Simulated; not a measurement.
# GdCuSi3, a composed functional: a self-consistent calculation at fixed positions

Program: an electronic-structure code (development build), plane waves with its own PAW datasets. The cell is a known structure type with other elements put in, at an estimated volume. It was generated, and needn't be a real material.

## Input

Lengths are in Å, energies in eV and positions fractional. Keys for the starting density, mixing and convergence are left out.

```yaml
crystal:
  lattice:
    - [0.0, 4.045267, 0.0]
    - [4.045267, 0.0, 0.0]
    - [2.022634, 2.022634, -5.172079]
  atoms:
    - { symbol: Gd, position: [0.11609, 0.11609, 0.76782] }
    - { symbol: Cu, position: [0.5141, 0.5141, 0.9718] }
    - { symbol: Si, position: [0.86627, 0.36627, 0.26746] }
    - { symbol: Si, position: [0.36627, 0.86627, 0.26746] }
    - { symbol: Si, position: [0.7359, 0.7359, 0.5282] }
kpoints:
  mp_grid: { grid: [5, 5, 4], shift: [0.5, 0.5, 0.5] }
magnetization:
  spin_polarized: false
scf:
  occupations: { method: cold, width: 0.043 }
hamiltonian:
  pseudopotentials: { kind: paw }
  xc: { exchange: r2scan, correlation: pbe }
basis:
  ecutwfc: 500
```

## Result

- Free energy: -17886.5401 eV per cell, -3577.3080 eV per atom (its zero depends on the PAW datasets)
- Energy extrapolated to zero smearing: -17886.5404 eV per cell
- Valence electrons: 49
- k-points at the start of the run: 50 (the crystal's symmetry wasn't imposed)
- Spin: not polarised

Electrons near each atom are the smooth valence density's integral over a sphere (radii in Å: Gd 1.40, Cu 1.40, Si 1.40). The spheres may overlap, only waves up to 11 Å⁻¹ are summed, and the values aren't ionic charges.

| Atom | Electrons |
|---|---|
| Gd 1 | 15.88 |
| Cu 2 | 18.88 |
| Si 3 | 3.49 |
| Si 4 | 3.48 |
| Si 5 | 3.75 |

Long-wave Fourier components of the smooth valence density, as its integral over the cell times exp(-iG·r), in electrons:

| h k l | d, Å | Re | Im |
|---|---|---|---|
| 0 0 1 | 5.172 | 15.4 | 12.8 |
| 0 1 1 | 3.767 | -6.76 | 5.07 |
| 1 0 1 | 3.767 | -6.77 | 5.06 |
| 0 1 0 | 3.767 | -6.77 | -5.06 |
| 1 0 0 | 3.767 | -6.76 | -5.06 |
| 1 -1 0 | 2.860 | 23.4 | 0.00 |
| 1 1 1 | 2.860 | 23.4 | 0.00 |
| 0 1 2 | 2.624 | -18.4 | 4.69 |
| 1 0 2 | 2.624 | -18.4 | 4.69 |
| 0 1 -1 | 2.624 | -18.4 | -4.68 |
| 1 0 -1 | 2.624 | -18.4 | -4.69 |
| 0 0 2 | 2.586 | 3.22 | 6.83 |
| 1 1 2 | 2.503 | 13.6 | 12.3 |
| 1 -1 1 | 2.503 | 13.6 | 12.3 |

This state isn't known to be the ground state.
